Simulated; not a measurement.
# Ca2Cu2Br2, PBE0: a self-consistent calculation at fixed positions

Program: an electronic-structure code (development build), plane waves with its own PAW datasets. The cell is a known structure type with other elements put in, at an estimated volume. It was generated, and needn't be a real material.

## Input

Lengths are in Å, energies in eV and positions fractional. Keys for the starting density, mixing and convergence are left out.

```yaml
crystal:
  lattice:
    - [4.016154, 0.0, 0.0]
    - [0.0, 4.016154, 0.0]
    - [0.0, 0.0, 8.235302]
  atoms:
    - { symbol: Ca, position: [0.0, 0.5, 0.14] }
    - { symbol: Ca, position: [0.5, 0.0, 0.86] }
    - { symbol: Cu, position: [0.0, 0.0, 0.0] }
    - { symbol: Cu, position: [0.5, 0.5, 0.0] }
    - { symbol: Br, position: [0.0, 0.5, 0.67] }
    - { symbol: Br, position: [0.5, 0.0, 0.33] }
kpoints:
  mp_grid: { grid: [3, 3, 2], shift: [0, 0, 0] }
magnetization:
  spin_polarized: false
scf:
  occupations: { method: fermi_dirac, width: 0.0125 }
hamiltonian:
  pseudopotentials: { kind: paw }
  xc: pbe0
basis:
  ecutwfc: 420
```

## Result

The hybrid ran on the mesh above. Its free energy and density were then corrected to a 5×5×3 mesh, by adding the change that a PBE run showed between the two meshes.

- Free energy: -22452.5054 eV per cell, -3742.0842 eV per atom (its zero depends on the PAW datasets)
- Valence electrons: 72
- k-points at the start of the run: 6
- Spin: not polarised

Electrons near each atom are the smooth valence density's integral over a sphere (radii in Å: Ca 1.40, Cu 1.40, Br 1.40). The spheres may overlap, only waves up to 11 Å⁻¹ are summed, and the values aren't ionic charges.

| Atom | Electrons |
|---|---|
| Ca 1 | 8.92 |
| Ca 2 | 8.92 |
| Cu 3 | 18.92 |
| Cu 4 | 18.92 |
| Br 5 | 6.05 |
| Br 6 | 6.05 |

Long-wave Fourier components of the smooth valence density, as its integral over the cell times exp(-iG·r), in electrons:

| h k l | d, Å | Re | Im |
|---|---|---|---|
| 0 0 1 | 8.235 | 41.9 | 0.00 |
| 0 0 2 | 4.118 | 25.6 | 0.00 |
| 0 1 1 | 3.610 | 0.00 | 3.10 |
| 0 1 -1 | 3.610 | 0.00 | -3.10 |
| 1 0 1 | 3.610 | 0.00 | -3.10 |
| 1 0 -1 | 3.610 | 0.00 | 3.10 |
| 0 1 2 | 2.875 | 0.00 | 15.1 |
| 0 1 -2 | 2.875 | 0.00 | -15.1 |
| 1 0 2 | 2.875 | 0.00 | -15.1 |
| 1 0 -2 | 2.875 | 0.00 | 15.1 |
| 1 1 0 | 2.840 | 12.8 | 0.00 |
| 1 -1 0 | 2.840 | 12.8 | 0.00 |
| 0 0 3 | 2.745 | 23.7 | 0.00 |
| 1 1 1 | 2.685 | 23.3 | 0.00 |

This state isn't known to be the ground state.
